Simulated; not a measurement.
# ReF6HgRb, a composed functional: a self-consistent calculation at fixed positions

Program: an electronic-structure code (development build), plane waves with its own PAW datasets. The cell is a crystal's, with a point defect. It was generated, and needn't be a real material.

## Input

Lengths are in Å, energies in eV and positions fractional. Keys for the starting density, mixing and convergence are left out.

```yaml
crystal:
  lattice:
    - [2.827917, 5.029566, 0.018735]
    - [-2.870862, 5.054361, 0.029162]
    - [-0.008209, 0.021771, 4.584244]
  atoms:
    - { symbol: Re, position: [0.010904, 0.984781, 0.994461] }
    - { symbol: F, position: [0.320414, 0.828429, 0.251256] }
    - { symbol: F, position: [0.834665, 0.334674, 0.215539] }
    - { symbol: F, position: [0.854528, 0.8248, 0.207683] }
    - { symbol: F, position: [0.182298, 0.12873, 0.778855] }
    - { symbol: F, position: [0.150576, 0.710786, 0.767711] }
    - { symbol: F, position: [0.71138, 0.122363, 0.748024] }
    - { symbol: Hg, position: [0.355861, 0.329684, 0.312415] }
    - { symbol: Rb, position: [0.686959, 0.644693, 0.701008] }
kpoints:
  mp_grid: { grid: [4, 4, 4], shift: [0.0, 0.0, 0.0] }
magnetization:
  spin_polarized: false
scf:
  occupations: { method: tetrahedron }
  lower_state_search: "off"
hamiltonian:
  pseudopotentials: { kind: paw }
  xc: { exchange: { rpw86: 0.49, slater: 0.51 }, correlation: pbesol }
basis:
  ecutwfc: 420
```

## Result

- Free energy: -32442.4561 eV per cell, -3604.7173 eV per atom (its zero depends on the PAW datasets)
- Valence electrons: 86
- k-points at the start of the run: 36
- Spin: not polarised

Electrons near each atom are the smooth valence density's integral over a sphere (radii in Å: Re 1.40, F 0.96, Hg 1.40, Rb 1.40). The spheres may overlap, only waves up to 11 Å⁻¹ are summed, and the values aren't ionic charges.

| Atom | Electrons |
|---|---|
| Re 1 | 15.08 |
| F 2 | 6.69 |
| F 3 | 6.67 |
| F 4 | 6.73 |
| F 5 | 6.73 |
| F 6 | 6.84 |
| F 7 | 6.74 |
| Hg 8 | 18.53 |
| Rb 9 | 7.48 |

Long-wave Fourier components of the smooth valence density, as its integral over the cell times exp(-iG·r), in electrons:

| h k l | d, Å | Re | Im |
|---|---|---|---|
| 1 1 0 | 5.042 | 10.8 | 9.46 |
| 0 1 0 | 4.979 | 9.51 | -5.54 |
| 1 0 0 | 4.943 | 7.83 | -7.88 |
| 0 0 1 | 4.584 | 7.62 | -8.55 |
| 1 1 1 | 3.408 | 18.7 | 0.23 |
| 0 1 1 | 3.386 | 5.77 | 12.4 |
| 1 1 -1 | 3.376 | 4.55 | -7.27 |
| 1 0 1 | 3.364 | 9.01 | 9.82 |
| 0 1 -1 | 3.360 | 19.7 | -3.45 |
| 1 0 -1 | 3.358 | 20.9 | -3.92 |
| 1 2 0 | 2.906 | 13.8 | 3.23 |
| 2 1 0 | 2.884 | 13.1 | -3.05 |
| 1 -1 0 | 2.849 | 13.3 | -6.35 |
| 2 2 0 | 2.521 | -16.2 | -4.78 |

This state isn't known to be the ground state.
